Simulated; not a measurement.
# TmF4, a composed functional: a self-consistent calculation at fixed positions

Program: an electronic-structure code (development build), plane waves with its own PAW datasets. The system is an isolated atom, molecule or cluster in a periodic box.

## Input

Lengths are in Å, energies in eV and positions fractional. Keys for the starting density, mixing and convergence are left out.

```yaml
crystal:
  lattice:
    - [10.803731, 0.0, 0.0]
    - [0.0, 10.803731, 0.0]
    - [0.0, 0.0, 10.803731]
  atoms:
    - { symbol: Tm, position: [0.5, 0.5, 0.5] }
    - { symbol: F, position: [0.636489454, 0.636489454, 0.636489454] }
    - { symbol: F, position: [0.636489454, 0.363510546, 0.363510546] }
    - { symbol: F, position: [0.363510546, 0.636489454, 0.363510546] }
    - { symbol: F, position: [0.363510546, 0.363510546, 0.636489454] }
kpoints:
  mp_grid: { grid: [1, 1, 1], shift: [0, 0, 0] }
magnetization:
  spin_polarized: false
scf:
  occupations: { method: fermi_dirac, width: 0.0341 }
hamiltonian:
  pseudopotentials: { kind: paw }
  xc:
    exchange: pbe
    correlation: pbe
    exx: { coeff: 0.243, omega: 0.301 }
basis:
  ecutwfc: 420
```

## Result

- Free energy: -16137.7071 eV per cell, -3227.5414 eV per atom (its zero depends on the PAW datasets)
- Valence electrons: 51
- Spin: not polarised

Electrons near each atom are the smooth valence density's integral over a sphere (radii in Å: Tm 1.40, F 0.96). The spheres may overlap, only waves up to 11 Å⁻¹ are summed, and the values aren't ionic charges.

| Atom | Electrons |
|---|---|
| Tm 1 | 20.14 |
| F 2 | 6.54 |
| F 3 | 6.54 |
| F 4 | 6.54 |
| F 5 | 6.54 |

Long-wave Fourier components of the smooth valence density, as its integral over the cell times exp(-iG·r), in electrons:

| h k l | d, Å | Re | Im |
|---|---|---|---|
| 0 0 1 | 10.804 | -39.7 | 0.00 |
| 0 1 0 | 10.804 | -39.7 | 0.00 |
| 1 0 0 | 10.804 | -39.7 | 0.00 |
| 0 1 1 | 7.639 | 32.2 | 0.00 |
| 0 1 -1 | 7.639 | 32.2 | 0.00 |
| 1 0 1 | 7.639 | 32.2 | 0.00 |
| 1 0 -1 | 7.639 | 32.2 | 0.00 |
| 1 1 0 | 7.639 | 32.2 | 0.00 |
| 1 -1 0 | 7.639 | 32.2 | 0.00 |
| 1 1 1 | 6.237 | -27.3 | -11.9 |
| 1 1 -1 | 6.237 | -27.3 | 11.9 |
| 1 -1 1 | 6.237 | -27.3 | 11.9 |
| 1 -1 -1 | 6.237 | -27.3 | -11.9 |
| 0 0 2 | 5.402 | 15.3 | 0.00 |

This state isn't known to be the ground state.
